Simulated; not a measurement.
# S4Si2, PBE: a self-consistent calculation at fixed positions

Program: an electronic-structure code (development build), plane waves with its own PAW datasets. The cell is strained, with displaced atoms. It was generated, and needn't be a real material.

## Input

Lengths are in Å, energies in eV and positions fractional. Keys for the starting density, mixing and convergence are left out.

```yaml
crystal:
  lattice:
    - [0.00272, 5.294135, 0.033854]
    - [5.302059, 0.00272, 0.005218]
    - [2.648193, 2.6212, -4.212933]
  atoms:
    - { symbol: S, position: [0.358185, 0.36014, 0.751953] }
    - { symbol: S, position: [0.614307, 0.125823, 0.25149] }
    - { symbol: S, position: [0.847758, 0.884413, 0.778972] }
    - { symbol: S, position: [0.087595, 0.626404, 0.227215] }
    - { symbol: Si, position: [0.979857, 0.014187, 0.003159] }
    - { symbol: Si, position: [0.756242, 0.263582, 0.490038] }
kpoints:
  mp_grid: { grid: [4, 4, 4], shift: [0.5, 0.5, 0.0] }
magnetization:
  spin_polarized: false
scf:
  occupations: { method: fermi_dirac }
  lower_state_search: "off"
hamiltonian:
  pseudopotentials: { kind: paw }
  xc: pbe
basis:
  ecutwfc: 420
```

## Result

- Free energy: -4882.8712 eV per cell, -813.8119 eV per atom (its zero depends on the PAW datasets)
- Energy extrapolated to zero smearing: -4882.8712 eV per cell
- Valence electrons: 32
- k-points at the start of the run: 32
- Spin: not polarised

Electrons near each atom are the smooth valence density's integral over a sphere (radii in Å: S 1.32, Si 1.40). The spheres may overlap, only waves up to 11 Å⁻¹ are summed, and the values aren't ionic charges.

| Atom | Electrons |
|---|---|
| S 1 | 5.54 |
| S 2 | 5.52 |
| S 3 | 5.59 |
| S 4 | 5.68 |
| Si 5 | 4.42 |
| Si 6 | 4.22 |

Long-wave Fourier components of the smooth valence density, as its integral over the cell times exp(-iG·r), in electrons:

| h k l | d, Å | Re | Im |
|---|---|---|---|
| 1 0 0 | 4.514 | 2.39 | 3.10 |
| 0 1 0 | 4.497 | 2.38 | -2.71 |
| 0 1 1 | 4.489 | 2.72 | 3.13 |
| 1 0 1 | 4.463 | 3.56 | -2.21 |
| 0 0 1 | 4.232 | 1.30 | -0.17 |
| 1 1 1 | 3.748 | -0.18 | 1.20 |
| 1 -1 0 | 3.744 | -0.03 | 0.04 |
| 1 1 0 | 2.821 | 0.28 | 9.32 |
| 1 -1 -1 | 2.815 | 3.12 | -9.07 |
| 1 -1 1 | 2.794 | 0.53 | 9.40 |
| 1 1 2 | 2.791 | 2.68 | -8.85 |
| 0 2 1 | 2.651 | -6.81 | -0.17 |
| 2 0 1 | 2.647 | -6.46 | -1.99 |
| 1 0 -1 | 2.503 | 0.48 | 0.07 |

This state isn't known to be the ground state.
